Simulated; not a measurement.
# MgNa2As2, PBE: a self-consistent calculation at fixed positions

Program: an electronic-structure code (development build), plane waves with its own PAW datasets. The cell is a crystal's, with a point defect. It was generated, and needn't be a real material.

## Input

Lengths are in Å, energies in eV and positions fractional. Keys for the starting density, mixing and convergence are left out.

```yaml
crystal:
  lattice:
    - [4.465819, -0.025507, 0.057723]
    - [-0.025507, 4.423084, -0.032886]
    - [0.093176, -0.053085, 7.392995]
  atoms:
    - { symbol: Mg, position: [0.53762, 0.442561, 0.016328] }
    - { symbol: Na, position: [0.496048, 0.981168, 0.633407] }
    - { symbol: Na, position: [0.971443, 0.560156, 0.31101] }
    - { symbol: As, position: [0.613901, 0.927609, 0.205744] }
    - { symbol: As, position: [0.03305, 0.569954, 0.767053] }
kpoints:
  mp_grid: { grid: [4, 4, 3], shift: [0.0, 0.0, 0.5] }
magnetization:
  spin_polarized: false
scf:
  occupations: { method: methfessel_paxton, width: 0.0111 }
  lower_state_search: "off"
hamiltonian:
  pseudopotentials: { kind: paw }
  xc: pbe
basis:
  ecutwfc: 420
```

## Result

- Free energy: -14609.0779 eV per cell, -2921.8156 eV per atom (its zero depends on the PAW datasets)
- Energy extrapolated to zero smearing: -14609.0779 eV per cell
- Valence electrons: 58
- k-points at the start of the run: 26
- Spin: not polarised

Electrons near each atom are the smooth valence density's integral over a sphere (radii in Å: Mg 1.40, Na 1.40, As 1.40). The spheres may overlap, only waves up to 11 Å⁻¹ are summed, and the values aren't ionic charges.

| Atom | Electrons |
|---|---|
| Mg 1 | 8.87 |
| Na 2 | 8.21 |
| Na 3 | 8.36 |
| As 4 | 13.96 |
| As 5 | 13.74 |

Long-wave Fourier components of the smooth valence density, as its integral over the cell times exp(-iG·r), in electrons:

| h k l | d, Å | Re | Im |
|---|---|---|---|
| 0 0 1 | 7.391 | 5.81 | -2.05 |
| 1 0 0 | 4.465 | -5.33 | 8.70 |
| 0 1 0 | 4.423 | -7.13 | 11.5 |
| 1 0 1 | 3.865 | 4.74 | 11.8 |
| 0 1 -1 | 3.819 | -9.35 | 5.70 |
| 1 0 -1 | 3.779 | -17.7 | -5.16 |
| 0 1 1 | 3.771 | -6.16 | -10.4 |
| 0 0 2 | 3.695 | -19.2 | -7.35 |
| 1 -1 0 | 3.160 | -20.6 | 0.19 |
| 1 1 0 | 3.124 | -24.2 | 10.0 |
| 1 -1 1 | 2.935 | 17.0 | -6.90 |
| 1 1 1 | 2.886 | 8.72 | 4.02 |
| 1 0 2 | 2.883 | -10.4 | 15.6 |
| 1 -1 -1 | 2.876 | 3.28 | 5.30 |

This state isn't known to be the ground state.
